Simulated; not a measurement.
# SnLi2Au, HSE06 with spin-orbit coupling: a self-consistent calculation at fixed positions

Program: an electronic-structure code (development build), plane waves with its own PAW datasets. The cell is strained, with displaced atoms. It was generated, and needn't be a real material.

## Input

Lengths are in Å, energies in eV and positions fractional. Keys for the starting density, mixing and convergence are left out.

```yaml
crystal:
  lattice:
    - [-0.012782, 3.275931, 3.306107]
    - [3.278517, -0.003771, 3.297096]
    - [3.283648, 3.272052, -0.008902]
  atoms:
    - { symbol: Sn, position: [0.003985, 0.986174, 0.018082] }
    - { symbol: Li, position: [0.524749, 0.50752, 0.491672] }
    - { symbol: Li, position: [0.255313, 0.252929, 0.248408] }
    - { symbol: Au, position: [0.705176, 0.757537, 0.790503] }
kpoints:
  mp_grid: { grid: [3, 3, 3], shift: [0, 0, 0] }
magnetization:
  noncollinear: true
  spin_orbit: true
scf:
  occupations: { method: fermi_dirac, width: 0.0174 }
hamiltonian:
  pseudopotentials: { kind: paw_fr }
  xc: hse06
basis:
  ecutwfc: 420
```

## Result

The hybrid ran on the mesh above. Its free energy and density were then corrected to a 5×5×5 mesh, by adding the change that a PBE run showed between the two meshes.

- Free energy: -19603.6552 eV per cell, -4900.9138 eV per atom (its zero depends on the PAW datasets)
- Valence electrons: 39
- k-points at the start of the run: 14
- Spin: spinor wavefunctions, with every site's spin moment under 0.01 μB

Electrons near each atom are the smooth valence density's integral over a sphere (radii in Å: Sn 1.40, Li 1.40, Au 1.40). The spheres may overlap, only waves up to 11 Å⁻¹ are summed, and the values aren't ionic charges.

| Atom | Electrons |
|---|---|
| Sn 1 | 12.28 |
| Li 2 | 2.71 |
| Li 3 | 2.69 |
| Au 4 | 17.90 |

Long-wave Fourier components of the smooth valence density, as the integral over the cell of the density times exp(-iG·r), in electrons:

| h k l | d, Å | Re | Im |
|---|---|---|---|
| 1 0 0 | 3.808 | 3.67 | 11.4 |
| 0 0 1 | 3.803 | 11.1 | 10.2 |
| 0 1 0 | 3.795 | 8.19 | 12.8 |
| 1 1 1 | 3.789 | 7.42 | -12.0 |
| 1 1 0 | 3.306 | -3.57 | -2.71 |
| 0 1 1 | 3.287 | -3.27 | 3.55 |
| 1 0 1 | 3.276 | -3.92 | -1.72 |
| 1 0 -1 | 2.337 | 17.0 | 4.68 |
| 2 1 1 | 2.327 | 17.8 | 1.20 |
| 0 1 -1 | 2.327 | 17.9 | 2.85 |
| 1 2 1 | 2.325 | 18.2 | -0.79 |
| 1 -1 0 | 2.323 | 17.7 | 1.95 |
| 1 1 2 | 2.318 | 17.7 | -3.61 |
| 2 1 0 | 1.994 | 7.35 | -3.83 |

This state isn't known to be the ground state.
